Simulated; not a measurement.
# Ge2Ba2Ga2H2Rb3Cl3, r2SCAN: a self-consistent calculation at fixed positions

Program: an electronic-structure code (development build), plane waves with its own PAW datasets. The cell is a stack of two films. It was generated, and needn't be a real material.

## Input

Lengths are in Å, energies in eV and positions fractional. Keys for the starting density, mixing and convergence are left out.

```yaml
crystal:
  lattice:
    - [4.362312, 0.018213, 0.047217]
    - [0.020041, 4.505523, 0.052694]
    - [0.221221, 0.22436, 20.279245]
  atoms:
    - { symbol: Ge, position: [0.631022, 0.324889, 0.175759] }
    - { symbol: Ge, position: [0.124815, 0.316307, 0.388863] }
    - { symbol: Ba, position: [0.159537, 0.878678, 0.110968] }
    - { symbol: Ba, position: [0.624997, 0.925274, 0.31198] }
    - { symbol: Ga, position: [0.642931, 0.424461, 0.032585] }
    - { symbol: Ga, position: [0.137272, 0.417883, 0.255066] }
    - { symbol: H, position: [0.629091, 0.759074, 0.035076] }
    - { symbol: H, position: [0.14489, 0.772465, 0.244153] }
    - { symbol: Rb, position: [0.206943, 0.836241, 0.491937] }
    - { symbol: Rb, position: [0.220528, 0.828751, 0.677118] }
    - { symbol: Rb, position: [0.220733, 0.839334, 0.861056] }
    - { symbol: Cl, position: [0.68966, 0.32668, 0.587849] }
    - { symbol: Cl, position: [0.699616, 0.353362, 0.769524] }
    - { symbol: Cl, position: [0.681606, 0.342216, 0.955654] }
kpoints:
  mp_grid: { grid: [4, 4, 1], shift: [0.5, 0.0, 0.5] }
magnetization:
  spin_polarized: false
scf:
  occupations: { method: gaussian, width: 0.0182 }
  lower_state_search: "off"
hamiltonian:
  pseudopotentials: { kind: paw }
  xc: r2scan
total_charge: -2
basis:
  ecutwfc: 500
```

## Result

- Free energy: -41223.6541 eV per cell, -2944.5467 eV per atom (its zero depends on the PAW datasets)
- Energy extrapolated to zero smearing: -41223.6541 eV per cell
- Valence electrons: 126
- k-points at the start of the run: 8
- Spin: not polarised

Electrons near each atom are the smooth valence density's integral over a sphere (radii in Å: Ge 1.40, Ba 1.40, Ga 1.40, H 0.66, Rb 1.40, Cl 1.28). The spheres may overlap, only waves up to 11 Å⁻¹ are summed, and the values aren't ionic charges.

| Atom | Electrons |
|---|---|
| Ge 1 | 12.92 |
| Ge 2 | 12.90 |
| Ba 3 | 7.45 |
| Ba 4 | 7.48 |
| Ga 5 | 13.67 |
| Ga 6 | 12.18 |
| H 7 | 0.75 |
| H 8 | 0.71 |
| Rb 9 | 7.53 |
| Rb 10 | 7.47 |
| Rb 11 | 7.47 |
| Cl 12 | 6.22 |
| Cl 13 | 6.22 |
| Cl 14 | 7.27 |

Long-wave Fourier components of the smooth valence density, as its integral over the cell times exp(-iG·r), in electrons:

| h k l | d, Å | Re | Im |
|---|---|---|---|
| 0 0 1 | 20.272 | 7.13 | -26.9 |
| 0 0 2 | 10.136 | -7.70 | -3.13 |
| 0 0 3 | 6.757 | 4.50 | -1.60 |
| 0 0 4 | 5.068 | 1.78 | -0.09 |
| 0 1 0 | 4.505 | -18.8 | -20.8 |
| 0 1 1 | 4.418 | -26.7 | 7.99 |
| 0 1 -1 | 4.376 | 7.07 | -14.0 |
| 1 0 0 | 4.361 | -2.29 | -3.29 |
| 1 0 1 | 4.283 | -18.6 | 15.3 |
| 1 0 -1 | 4.245 | -11.8 | 23.2 |
| 0 1 2 | 4.151 | 1.05 | 6.42 |
| 0 1 -2 | 4.082 | -0.60 | -0.12 |
| 0 0 5 | 4.054 | 10.1 | -5.27 |
| 1 0 2 | 4.038 | 8.74 | 19.3 |

This state isn't known to be the ground state.
